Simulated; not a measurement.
# Si2La2Ru2, revPBE: a self-consistent calculation at fixed positions

Program: an electronic-structure code (development build), plane waves with its own PAW datasets. The cell is strained, with displaced atoms. It was generated, and needn't be a real material.

## Input

Lengths are in Å, energies in eV and positions fractional. Keys for the starting density, mixing and convergence are left out.

```yaml
crystal:
  lattice:
    - [4.08451, 0.004062, 0.002946]
    - [0.004062, 4.075609, -0.017606]
    - [0.004953, -0.029593, 6.863211]
  atoms:
    - { symbol: Si, position: [0.231967, 0.307594, 0.216097] }
    - { symbol: Si, position: [0.706303, 0.770623, 0.836848] }
    - { symbol: La, position: [0.267866, 0.22207, 0.646298] }
    - { symbol: La, position: [0.712417, 0.731, 0.324921] }
    - { symbol: Ru, position: [0.773178, 0.264126, 0.021] }
    - { symbol: Ru, position: [0.26912, 0.777868, 0.997225] }
kpoints:
  mp_grid: { grid: [5, 5, 3], shift: [0.0, 0.5, 0.0] }
magnetization:
  spin_polarized: false
scf:
  occupations: { method: fermi_dirac, width: 0.0226 }
  lower_state_search: "off"
hamiltonian:
  pseudopotentials: { kind: paw }
  xc: revpbe
basis:
  ecutwfc: 420
```

## Result

- Free energy: -25560.0845 eV per cell, -4260.0141 eV per atom (its zero depends on the PAW datasets)
- Energy extrapolated to zero smearing: -25560.0805 eV per cell
- Valence electrons: 62
- k-points at the start of the run: 38
- Spin: not polarised

Electrons near each atom are the smooth valence density's integral over a sphere (radii in Å: Si 1.40, La 1.40, Ru 1.40). The spheres may overlap, only waves up to 11 Å⁻¹ are summed, and the values aren't ionic charges.

| Atom | Electrons |
|---|---|
| Si 1 | 3.92 |
| Si 2 | 4.23 |
| La 3 | 8.35 |
| La 4 | 8.51 |
| Ru 5 | 15.53 |
| Ru 6 | 15.61 |

Long-wave Fourier components of the smooth valence density, as its integral over the cell times exp(-iG·r), in electrons:

| h k l | d, Å | Re | Im |
|---|---|---|---|
| 0 0 1 | 6.863 | 21.8 | -2.92 |
| 1 0 0 | 4.085 | -2.22 | -0.21 |
| 0 1 0 | 4.075 | 0.86 | 0.05 |
| 0 1 -1 | 3.518 | -3.37 | -0.98 |
| 1 0 1 | 3.512 | 8.20 | 0.97 |
| 1 0 -1 | 3.508 | -6.29 | 1.34 |
| 0 1 1 | 3.491 | 4.72 | 3.44 |
| 0 0 2 | 3.432 | 14.7 | -2.42 |
| 1 1 0 | 2.888 | 8.81 | -6.35 |
| 1 -1 0 | 2.882 | -9.59 | 0.38 |
| 1 1 -1 | 2.667 | 20.1 | -3.24 |
| 1 -1 1 | 2.664 | -18.7 | 1.14 |
| 1 1 1 | 2.657 | 18.5 | -4.72 |
| 1 -1 -1 | 2.651 | -21.0 | 0.12 |

This state isn't known to be the ground state.
